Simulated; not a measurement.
# Ni2Si2Yb, PBE: a self-consistent calculation at fixed positions

Program: an electronic-structure code (development build), plane waves with its own PAW datasets. The cell matches entry 1537821 of the Crystallography Open Database, at 1.006 times its volume per atom.

## Input

Lengths are in Å, energies in eV and positions fractional. Keys for the starting density, mixing and convergence are left out.

```yaml
crystal:
  lattice:
    - [-1.9536879, 1.9536879, 4.76549564]
    - [1.9536879, -1.9536879, 4.76549564]
    - [1.9536879, 1.9536879, -4.76549564]
  atoms:
    - { symbol: Ni, position: [0.75, 0.25, 0.5] }
    - { symbol: Ni, position: [0.25, 0.75, 0.5] }
    - { symbol: Si, position: [0.375, 0.375, 0.0] }
    - { symbol: Si, position: [0.625, 0.625, 0.0] }
    - { symbol: Yb, position: [0.0, 0.0, 0.0] }
kpoints:
  mp_grid: { grid: [5, 5, 6], shift: [0.5, 0.5, 0.5] }
magnetization:
  spin_polarized: true
scf:
  occupations: { method: gaussian, width: 0.1982 }
hamiltonian:
  pseudopotentials: { kind: paw }
  xc: pbe
basis:
  ecutwfc: 420
```

## Result

- Free energy: -26749.7823 eV per cell, -5349.9565 eV per atom (its zero depends on the PAW datasets)
- Energy extrapolated to zero smearing: -26749.7309 eV per cell
- Valence electrons: 68
- k-points at the start of the run: 45
- Spin: collinear, with every site's spin moment under 0.01 μB

Electrons near each atom are the smooth valence density's integral over a sphere (radii in Å: Ni 1.38, Si 1.40, Yb 1.40). The spheres may overlap, only waves up to 11 Å⁻¹ are summed, and the values aren't ionic charges.

| Atom | Electrons |
|---|---|
| Ni 1 | 18.09 |
| Ni 2 | 18.09 |
| Si 3 | 3.81 |
| Si 4 | 3.81 |
| Yb 5 | 22.13 |

Long-wave Fourier components of the smooth valence density, as its integral over the cell times exp(-iG·r), in electrons:

| h k l | d, Å | Re | Im |
|---|---|---|---|
| 1 1 -1 | 4.766 | -11.8 | 0.00 |
| 1 0 -1 | 3.615 | 15.8 | 0.00 |
| 0 1 0 | 3.615 | 15.8 | 0.00 |
| 0 1 -1 | 3.615 | 15.8 | 0.00 |
| 1 0 0 | 3.615 | 15.8 | 0.00 |
| 1 -1 0 | 2.763 | -8.91 | 0.00 |
| 0 0 1 | 2.763 | -8.90 | 0.00 |
| 2 1 -2 | 2.465 | 15.1 | 0.00 |
| 1 2 -2 | 2.465 | 15.1 | 0.00 |
| 1 2 -1 | 2.465 | 15.1 | 0.00 |
| 2 1 -1 | 2.465 | 15.1 | 0.00 |
| 0 2 -1 | 2.390 | 37.9 | 0.00 |
| 1 1 -2 | 2.390 | 37.9 | 0.00 |
| 2 0 -1 | 2.390 | 37.9 | 0.00 |

This state isn't known to be the ground state.
